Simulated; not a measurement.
# Pa, r2SCAN: a self-consistent calculation at fixed positions

Program: an electronic-structure code (development build), plane waves with its own PAW datasets. The cell is a known structure type with other elements put in, then strained and with its atoms displaced. It was generated, and needn't be a real material.

## Input

Lengths are in Å, energies in eV and positions fractional. Keys for the starting density, mixing and convergence are left out.

```yaml
crystal:
  lattice:
    - [-0.010408, 2.326061, 2.328856]
    - [2.355633, 0.001286, 2.317162]
    - [2.39786, 2.356595, -0.040942]
  atoms:
    - { symbol: Pa, position: [0.0218, 0.040845, 0.953692] }
kpoints:
  mp_grid: { grid: [7, 7, 6], shift: [0.5, 0.0, 0.0] }
magnetization:
  spin_polarized: false
scf:
  occupations: { method: gaussian, width: 0.0427 }
  lower_state_search: "off"
hamiltonian:
  pseudopotentials: { kind: paw }
  xc: r2scan
basis:
  ecutwfc: 500
```

## Result

- Free energy: -13657.5327 eV per cell, -13657.5327 eV per atom (its zero depends on the PAW datasets)
- Energy extrapolated to zero smearing: -13657.5319 eV per cell
- Valence electrons: 13
- k-points at the start of the run: 148
- Spin: not polarised

Electrons near each atom are the smooth valence density's integral over a sphere (radii in Å: Pa 1.40). The spheres may overlap, only waves up to 11 Å⁻¹ are summed, and the values aren't ionic charges.

| Atom | Electrons |
|---|---|
| Pa 1 | 9.89 |

Long-wave Fourier components of the smooth valence density, as its integral over the cell times exp(-iG·r), in electrons:

| h k l | d, Å | Re | Im |
|---|---|---|---|
| 0 0 1 | 2.763 | 3.75 | 1.12 |
| 1 0 0 | 2.716 | 3.71 | -0.51 |
| 1 1 1 | 2.700 | 3.70 | -0.38 |
| 0 1 0 | 2.699 | 3.58 | -0.94 |
| 0 1 1 | 2.381 | 2.72 | 0.09 |
| 1 1 0 | 2.343 | 2.40 | -1.00 |
| 1 0 1 | 2.340 | 2.57 | 0.40 |
| 1 0 -1 | 1.689 | 0.70 | -0.32 |
| 1 1 2 | 1.680 | 0.72 | 0.14 |
| 0 1 -1 | 1.666 | 0.60 | -0.36 |
| 1 -1 0 | 1.658 | 0.67 | 0.08 |
| 1 2 1 | 1.652 | 0.62 | -0.23 |
| 2 1 1 | 1.646 | 0.63 | -0.15 |
| 0 1 2 | 1.447 | 0.07 | 0.02 |

This state isn't known to be the ground state.
